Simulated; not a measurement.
# Bi2Mg2Ba, a composed functional: a self-consistent calculation at fixed positions

Program: an electronic-structure code (development build), plane waves with its own PAW datasets. The cell matches entry 7221204 of the Crystallography Open Database, at 1.022 times its volume per atom.

## Input

Lengths are in Å, energies in eV and positions fractional. Keys for the starting density, mixing and convergence are left out.

```yaml
crystal:
  lattice:
    - [2.44786, 4.239814, 0.0]
    - [-2.44786, 4.239814, 0.0]
    - [0.0, 0.0, 8.280414]
  atoms:
    - { symbol: Bi, position: [0.3333, 0.3334, 0.2641] }
    - { symbol: Bi, position: [0.6667, 0.6666, 0.7359] }
    - { symbol: Mg, position: [0.3333, 0.3334, 0.6274] }
    - { symbol: Mg, position: [0.6667, 0.6666, 0.3726] }
    - { symbol: Ba, position: [0.0, 0.0, 0.0] }
kpoints:
  mp_grid: { grid: [4, 4, 2], shift: [0.0, 0.0, 0.5] }
magnetization:
  spin_polarized: false
scf:
  occupations: { method: fermi_dirac, width: 0.0394 }
  lower_state_search: "off"
hamiltonian:
  pseudopotentials: { kind: paw }
  xc: { exchange: { rpw86: 0.48, rpbe: 0.52 }, correlation: pbe }
basis:
  ecutwfc: 420
```

## Result

- Free energy: -34735.8755 eV per cell, -6947.1751 eV per atom (its zero depends on the PAW datasets)
- Energy extrapolated to zero smearing: -34735.8755 eV per cell
- Valence electrons: 60
- k-points at the start of the run: 10
- Spin: not polarised

Electrons near each atom are the smooth valence density's integral over a sphere (radii in Å: Bi 1.40, Mg 1.40, Ba 1.40). The spheres may overlap, only waves up to 11 Å⁻¹ are summed, and the values aren't ionic charges.

| Atom | Electrons |
|---|---|
| Bi 1 | 13.02 |
| Bi 2 | 13.02 |
| Mg 3 | 8.82 |
| Mg 4 | 8.82 |
| Ba 5 | 7.36 |

Long-wave Fourier components of the smooth valence density, as its integral over the cell times exp(-iG·r), in electrons:

| h k l | d, Å | Re | Im |
|---|---|---|---|
| 0 0 1 | 8.280 | -7.06 | 0.00 |
| 0 1 0 | 4.240 | -13.3 | 0.00 |
| 1 1 0 | 4.240 | -13.3 | 0.00 |
| 1 0 0 | 4.240 | -13.3 | 0.00 |
| 0 0 2 | 4.140 | -15.9 | 0.00 |
| 0 1 1 | 3.774 | 3.67 | 0.00 |
| 0 1 -1 | 3.774 | 18.5 | 0.00 |
| 1 1 1 | 3.774 | 18.5 | 0.00 |
| 1 1 -1 | 3.774 | 3.66 | 0.00 |
| 1 0 1 | 3.774 | 3.66 | 0.00 |
| 1 0 -1 | 3.774 | 18.5 | 0.00 |
| 0 1 2 | 2.962 | 1.45 | 0.00 |
| 0 1 -2 | 2.962 | 21.0 | 0.00 |
| 1 0 2 | 2.962 | 1.44 | 0.00 |

This state isn't known to be the ground state.
